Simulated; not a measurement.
# Ni2Se2, PBE +U: a self-consistent calculation at fixed positions

Program: an electronic-structure code (development build), plane waves with its own PAW datasets. The cell is a known structure type with other elements put in, at an estimated volume. It was generated, and needn't be a real material.

## Input

Lengths are in Å, energies in eV and positions fractional. Keys for the starting density, mixing and convergence are left out.

```yaml
crystal:
  lattice:
    - [2.85261872, 2.85261872, 0.0]
    - [-2.85261872, 2.85261872, 0.0]
    - [0.0, 0.0, 5.70523744]
  atoms:
    - { symbol: Ni, position: [0.0, 0.0, 0.0], spin: 2.0 }
    - { symbol: Ni, position: [0.5, 0.5, 0.5], spin: -2.0 }
    - { symbol: Se, position: [0.5, 0.0, 0.25] }
    - { symbol: Se, position: [0.0, 0.5, 0.75] }
kpoints:
  mp_grid: { grid: [5, 5, 3], shift: [0.5, 0.5, 0.5] }
magnetization:
  spin_polarized: true
scf:
  occupations: { method: fermi_dirac, width: 0.0507 }
hamiltonian:
  pseudopotentials: { kind: paw }
  xc: pbe
  hubbard:
    sites: [{ species: Ni, l: d, u_eff: 4.4 }]
    projectors: all-electron-ortho-atomic
basis:
  ecutwfc: 420
```

## Result

- Free energy: -22614.4654 eV per cell, -5653.6163 eV per atom (its zero depends on the PAW datasets)
- Energy extrapolated to zero smearing: -22614.4562 eV per cell
- Valence electrons: 68
- k-points at the start of the run: 38 (the crystal's symmetry wasn't imposed)
- Spin: collinear
- Total spin moment of the cell: about 0.0 μB

Electrons near each atom are the smooth valence density's integral over a sphere (radii in Å: Ni 1.38, Se 1.40). The spheres may overlap, only waves up to 11 Å⁻¹ are summed, and the values aren't ionic charges. The spin moments are the program's own, from other spheres that don't overlap.

| Atom | Electrons | Spin moment, μB |
|---|---|---|
| Ni 1 | 17.33 | 1.12 |
| Ni 2 | 17.33 | -1.12 |
| Se 3 | 15.01 | -0.05 |
| Se 4 | 15.01 | 0.05 |

Long-wave Fourier components of the smooth valence density, as the integral over the cell of the density times exp(-iG·r), in electrons:

| h k l | d, Å | Re | Im |
|---|---|---|---|
| 0 1 1 | 3.294 | 28.1 | -23.0 |
| 0 1 -1 | 3.294 | 28.1 | 23.0 |
| 1 0 1 | 3.294 | 28.2 | 22.9 |
| 1 0 -1 | 3.294 | 28.2 | -22.9 |
| 0 0 2 | 2.853 | 5.50 | -0.07 |
| 1 1 0 | 2.853 | 5.46 | 0.00 |
| 1 -1 0 | 2.853 | 5.46 | 0.00 |
| 0 2 0 | 2.017 | 36.6 | 0.00 |
| 1 1 2 | 2.017 | 36.9 | 0.02 |
| 1 1 -2 | 2.017 | 36.9 | -0.02 |
| 1 -1 2 | 2.017 | 36.9 | 0.02 |
| 1 -1 -2 | 2.017 | 36.9 | -0.02 |
| 2 0 0 | 2.017 | 36.9 | 0.00 |
| 0 1 3 | 1.720 | 18.4 | 13.2 |

A later search on this cell and these settings reached a state 8.2 meV per atom lower, so the state above isn't the ground state.
